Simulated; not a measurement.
# K2Se8Gd2, PBE +U: a self-consistent calculation at fixed positions

Program: an electronic-structure code (development build), plane waves with its own PAW datasets. The cell is a known structure type with other elements put in, then strained and with its atoms displaced. It was generated, and needn't be a real material.

## Input

Lengths are in Å, energies in eV and positions fractional. Keys for the starting density, mixing and convergence are left out.

```yaml
crystal:
  lattice:
    - [6.594595, -0.031388, 0.140313]
    - [-0.031388, 6.513298, -0.070327]
    - [0.177889, -0.089161, 8.402084]
  atoms:
    - { symbol: K, position: [0.249572, 0.249355, 0.006106], spin: 0.0 }
    - { symbol: K, position: [0.747333, 0.749641, 0.000776], spin: 0.0 }
    - { symbol: Se, position: [0.604508, 0.107796, 0.283001], spin: 0.0 }
    - { symbol: Se, position: [0.394621, 0.618625, 0.285979], spin: 0.0 }
    - { symbol: Se, position: [0.891538, 0.402545, 0.294916], spin: 0.0 }
    - { symbol: Se, position: [0.110191, 0.886617, 0.291585], spin: 0.0 }
    - { symbol: Se, position: [0.607666, 0.38993, 0.716026], spin: 0.0 }
    - { symbol: Se, position: [0.391905, 0.905394, 0.709459], spin: 0.0 }
    - { symbol: Se, position: [0.893448, 0.110657, 0.715174], spin: 0.0 }
    - { symbol: Se, position: [0.120995, 0.603046, 0.719473], spin: 0.0 }
    - { symbol: Gd, position: [0.255668, 0.247314, 0.497103], spin: 7.0 }
    - { symbol: Gd, position: [0.749148, 0.749307, 0.502572], spin: -7.0 }
kpoints:
  mp_grid: { grid: [3, 3, 2], shift: [0.5, 0.5, 0.0] }
magnetization:
  spin_polarized: true
scf:
  occupations: { method: fermi_dirac }
hamiltonian:
  pseudopotentials: { kind: paw }
  xc: pbe
  hubbard:
    projectors: all-electron-ortho-atomic
    sites: [{ species: Gd, l: f, u_eff: 2.02 }]
basis:
  ecutwfc: 420
```

## Result

- Free energy: -65505.6286 eV per cell, -5458.8024 eV per atom (its zero depends on the PAW datasets)
- Energy extrapolated to zero smearing: -65505.6230 eV per cell
- Valence electrons: 182
- k-points at the start of the run: 10
- Spin: collinear
- Total spin moment of the cell: about 0.0 μB

Electrons near each atom are the smooth valence density's integral over a sphere (radii in Å: K 1.40, Se 1.40, Gd 1.40). The spheres may overlap, only waves up to 11 Å⁻¹ are summed, and the values aren't ionic charges. The spin moments are the program's own, from other spheres that don't overlap.

| Atom | Electrons | Spin moment, μB |
|---|---|---|
| K 1 | 7.81 | 0.00 |
| K 2 | 7.81 | 0.00 |
| Se 3 | 14.86 | 0.00 |
| Se 4 | 14.88 | 0.00 |
| Se 5 | 14.85 | 0.00 |
| Se 6 | 14.90 | 0.00 |
| Se 7 | 14.86 | 0.00 |
| Se 8 | 14.87 | 0.00 |
| Se 9 | 14.87 | 0.00 |
| Se 10 | 14.84 | 0.00 |
| Gd 11 | 15.56 | 6.99 |
| Gd 12 | 15.55 | -6.99 |

Long-wave Fourier components of the smooth valence density, as its integral over the cell times exp(-iG·r), in electrons:

| h k l | d, Å | Re | Im |
|---|---|---|---|
| 0 0 1 | 8.395 | -44.4 | -0.02 |
| 1 0 0 | 6.590 | -1.97 | -1.21 |
| 0 1 0 | 6.512 | 0.36 | 0.21 |
| 1 0 1 | 5.293 | 0.21 | 0.56 |
| 0 1 -1 | 5.199 | -3.12 | -0.51 |
| 0 1 1 | 5.094 | 2.10 | 0.15 |
| 1 0 -1 | 5.080 | 0.13 | 0.10 |
| 1 -1 0 | 4.653 | -2.79 | -1.45 |
| 1 1 0 | 4.612 | -0.19 | -0.48 |
| 0 0 2 | 4.197 | -53.3 | 1.74 |
| 1 -1 1 | 4.149 | -4.78 | 2.10 |
| 1 1 1 | 4.067 | 3.49 | 2.63 |
| 1 1 -1 | 4.017 | 5.17 | 0.36 |
| 1 -1 -1 | 3.994 | -1.95 | 0.74 |

This state isn't known to be the ground state.
